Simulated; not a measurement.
# Ir2Li2Sn8, r2SCAN: a self-consistent calculation at fixed positions

Program: an electronic-structure code (development build), plane waves with its own PAW datasets. The cell is a slab in vacuum. It was generated, and needn't be a real material.

## Input

Lengths are in Å, energies in eV and positions fractional. Keys for the starting density, mixing and convergence are left out.

```yaml
crystal:
  lattice:
    - [7.526378, 0.0, 0.0]
    - [3.032377, -5.841031, 0.0]
    - [0.0, 0.0, 21.72345844]
  atoms:
    - { symbol: Ir, position: [0.567936, 0.161469, 0.46721967] }
    - { symbol: Ir, position: [0.791282, 0.550899, 0.60100981] }
    - { symbol: Li, position: [0.945384, 0.944875, 0.39258383] }
    - { symbol: Li, position: [0.1895, 0.308119, 0.52820933] }
    - { symbol: Sn, position: [0.544011, 0.306626, 0.58589199] }
    - { symbol: Sn, position: [0.479404, 0.852838, 0.53335025] }
    - { symbol: Sn, position: [0.20859, 0.164642, 0.40234874] }
    - { symbol: Sn, position: [0.287622, 0.606797, 0.44671772] }
    - { symbol: Sn, position: [0.061034, 0.04362, 0.60871792] }
    - { symbol: Sn, position: [0.67314, 0.785205, 0.39128208] }
    - { symbol: Sn, position: [0.886613, 0.858315, 0.52059561] }
    - { symbol: Sn, position: [0.79676, 0.38288, 0.47216094] }
kpoints:
  mp_grid: { grid: [3, 3, 1], shift: [0.5, 0.0, 0.0] }
magnetization:
  spin_polarized: false
scf:
  occupations: { method: fermi_dirac, width: 0.0794 }
  lower_state_search: "off"
hamiltonian:
  pseudopotentials: { kind: paw }
  xc: r2scan
efield:
  axis: 3
  dipole_correction: true
basis:
  ecutwfc: 500
```

## Result

- Free energy: -72613.3160 eV per cell, -6051.1097 eV per atom (its zero depends on the PAW datasets)
- Energy extrapolated to zero smearing: -72613.2510 eV per cell
- Valence electrons: 152
- k-points at the start of the run: 5
- Spin: not polarised

Electrons near each atom are the smooth valence density's integral over a sphere (radii in Å: Ir 1.40, Li 1.40, Sn 1.40). The spheres may overlap, only waves up to 11 Å⁻¹ are summed, and the values aren't ionic charges.

| Atom | Electrons |
|---|---|
| Ir 1 | 16.08 |
| Ir 2 | 15.70 |
| Li 3 | 2.61 |
| Li 4 | 2.72 |
| Sn 5 | 12.11 |
| Sn 6 | 12.24 |
| Sn 7 | 12.10 |
| Sn 8 | 12.17 |
| Sn 9 | 12.08 |
| Sn 10 | 12.17 |
| Sn 11 | 12.31 |
| Sn 12 | 12.22 |

Long-wave Fourier components of the smooth valence density, as its integral over the cell times exp(-iG·r), in electrons:

| h k l | d, Å | Re | Im |
|---|---|---|---|
| 0 0 1 | 21.724 | -134 | 2.09 |
| 0 0 2 | 10.862 | 87.1 | -2.45 |
| 0 0 3 | 7.241 | -32.5 | 0.26 |
| 1 0 0 | 6.680 | -11.8 | 23.4 |
| 1 0 1 | 6.385 | 4.71 | -15.1 |
| 1 0 -1 | 6.385 | 20.2 | -26.5 |
| 1 1 0 | 5.965 | -5.81 | -7.34 |
| 0 1 0 | 5.841 | 7.60 | -4.22 |
| 1 1 1 | 5.752 | 9.22 | 13.4 |
| 1 1 -1 | 5.752 | -1.24 | -7.12 |
| 1 0 2 | 5.690 | -0.73 | 6.04 |
| 1 0 -2 | 5.690 | -26.8 | 22.6 |
| 0 1 1 | 5.641 | -3.76 | -0.45 |
| 0 1 -1 | 5.641 | -9.03 | 8.38 |

This state isn't known to be the ground state.
